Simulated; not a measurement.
# Pb2Sb2O4Br2, PBE: a self-consistent calculation at fixed positions

Program: an electronic-structure code (development build), plane waves with its own PAW datasets. The cell is a known structure type with other elements put in, at an estimated volume. It was generated, and needn't be a real material.

## Input

Lengths are in Å, energies in eV and positions fractional. Keys for the starting density, mixing and convergence are left out.

```yaml
crystal:
  lattice:
    - [5.778408, 0.0, 0.0]
    - [2.889204, -6.314171, 0.0]
    - [0.0, 0.0, -5.618555]
  atoms:
    - { symbol: Pb, position: [0.3812, 0.2376, 0.75] }
    - { symbol: Pb, position: [0.6188, 0.7624, 0.25] }
    - { symbol: Sb, position: [0.0795, 0.841, 0.75] }
    - { symbol: Sb, position: [0.9205, 0.159, 0.25] }
    - { symbol: O, position: [0.2183, 0.0, 0.0] }
    - { symbol: O, position: [0.7817, 0.0, 0.5] }
    - { symbol: O, position: [0.7817, 0.0, 0.0] }
    - { symbol: O, position: [0.2183, 0.0, 0.5] }
    - { symbol: Br, position: [0.7458, 0.5084, 0.75] }
    - { symbol: Br, position: [0.2542, 0.4916, 0.25] }
kpoints:
  mp_grid: { grid: [4, 3, 3], shift: [0.5, 0.5, 0.5] }
magnetization:
  spin_polarized: false
scf:
  occupations: { method: methfessel_paxton, width: 0.2851 }
  lower_state_search: "off"
hamiltonian:
  pseudopotentials: { kind: paw }
  xc: pbe
basis:
  ecutwfc: 420
```

## Result

- Free energy: -44619.9852 eV per cell, -4461.9985 eV per atom (its zero depends on the PAW datasets)
- Energy extrapolated to zero smearing: -44619.9852 eV per cell
- Valence electrons: 96
- k-points at the start of the run: 12
- Spin: not polarised

Electrons near each atom are the smooth valence density's integral over a sphere (radii in Å: Pb 1.40, Sb 1.40, O 0.95, Br 1.40). The spheres may overlap, only waves up to 11 Å⁻¹ are summed, and the values aren't ionic charges.

| Atom | Electrons |
|---|---|
| Pb 1 | 11.75 |
| Pb 2 | 11.75 |
| Sb 3 | 13.10 |
| Sb 4 | 13.10 |
| O 5 | 5.64 |
| O 6 | 5.64 |
| O 7 | 5.64 |
| O 8 | 5.64 |
| Br 9 | 6.07 |
| Br 10 | 6.07 |

Long-wave Fourier components of the smooth valence density, as its integral over the cell times exp(-iG·r), in electrons:

| h k l | d, Å | Re | Im |
|---|---|---|---|
| 0 1 0 | 6.314 | 26.8 | 0.00 |
| 1 0 0 | 5.255 | 9.23 | 0.00 |
| 1 1 0 | 5.255 | 9.23 | 0.00 |
| 0 1 1 | 4.197 | 0.48 | 0.00 |
| 0 1 -1 | 4.197 | -0.48 | 0.00 |
| 1 0 1 | 3.838 | 14.3 | 0.00 |
| 1 0 -1 | 3.838 | -14.3 | 0.00 |
| 1 1 1 | 3.838 | -14.3 | 0.00 |
| 1 1 -1 | 3.838 | 14.3 | 0.00 |
| 1 2 0 | 3.402 | 15.9 | 0.00 |
| 1 -1 0 | 3.402 | 15.9 | 0.00 |
| 0 2 0 | 3.157 | 1.63 | 0.00 |
| 1 2 1 | 2.910 | -33.8 | 0.00 |
| 1 2 -1 | 2.910 | 33.8 | 0.00 |

This state isn't known to be the ground state.
